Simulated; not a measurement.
# N2C4H4, r2SCAN: a self-consistent calculation at fixed positions

Program: an electronic-structure code (development build), plane waves with its own PAW datasets. The system is an isolated atom, molecule or cluster in a periodic box.

## Input

Lengths are in Å, energies in eV and positions fractional. Keys for the starting density, mixing and convergence are left out.

```yaml
crystal:
  lattice:
    - [14.2953, 0.0, 0.0]
    - [0.0, 13.019581, 0.0]
    - [0.0, 0.0, 15.370147]
  atoms:
    - { symbol: "N", position: [0.615545624, 0.456708826, 0.473524112] }
    - { symbol: C, position: [0.551597707, 0.449755892, 0.413437181] }
    - { symbol: C, position: [0.463254464, 0.502557873, 0.43242459] }
    - { symbol: C, position: [0.452521969, 0.545348872, 0.516082258] }
    - { symbol: C, position: [0.522766606, 0.536706704, 0.575961646] }
    - { symbol: "N", position: [0.600156655, 0.496714148, 0.55340948] }
    - { symbol: H, position: [0.56494867, 0.422124988, 0.357569149] }
    - { symbol: H, position: [0.411982096, 0.510154118, 0.386810368] }
    - { symbol: H, position: [0.384454376, 0.577875012, 0.533372415] }
    - { symbol: H, position: [0.511129204, 0.56773179, 0.642430851] }
kpoints:
  mp_grid: { grid: [1, 1, 1], shift: [0.0, 0.0, 0.0] }
magnetization:
  spin_polarized: false
scf:
  occupations: { method: fermi_dirac }
  lower_state_search: "off"
hamiltonian:
  pseudopotentials: { kind: paw }
  xc: r2scan
basis:
  ecutwfc: 500
```

## Result

- Free energy: -1837.2540 eV per cell, -183.7254 eV per atom (its zero depends on the PAW datasets)
- Energy extrapolated to zero smearing: -1837.2540 eV per cell
- Valence electrons: 30
- k-points at the start of the run: 1
- Spin: not polarised

Electrons near each atom are the smooth valence density's integral over a sphere (radii in Å: N 1.02, C 1.06, H 0.66). The spheres may overlap, only waves up to 11 Å⁻¹ are summed, and the values aren't ionic charges.

| Atom | Electrons |
|---|---|
| N 1 | 5.52 |
| C 2 | 4.96 |
| C 3 | 4.62 |
| C 4 | 4.72 |
| C 5 | 5.06 |
| N 6 | 5.59 |
| H 7 | 1.07 |
| H 8 | 0.97 |
| H 9 | 0.87 |
| H 10 | 0.85 |

Long-wave Fourier components of the smooth valence density, as its integral over the cell times exp(-iG·r), in electrons:

| h k l | d, Å | Re | Im |
|---|---|---|---|
| 0 0 1 | 15.370 | -26.8 | -0.99 |
| 1 0 0 | 14.295 | -26.0 | 5.46 |
| 0 1 0 | 13.020 | -28.2 | -0.20 |
| 1 0 1 | 10.468 | 22.9 | -4.07 |
| 1 0 -1 | 10.468 | 23.4 | -5.85 |
| 0 1 1 | 9.934 | 23.3 | 1.02 |
| 0 1 -1 | 9.934 | 27.1 | -0.78 |
| 1 1 0 | 9.626 | 26.5 | -5.30 |
| 1 -1 0 | 9.626 | 22.5 | -5.08 |
| 1 1 1 | 8.158 | -21.5 | 3.64 |
| 1 1 -1 | 8.158 | -25.7 | 6.16 |
| 1 -1 1 | 8.158 | -21.4 | 4.21 |
| 1 -1 -1 | 8.158 | -18.6 | 4.93 |
| 0 0 2 | 7.685 | 18.7 | 1.35 |

This state isn't known to be the ground state.
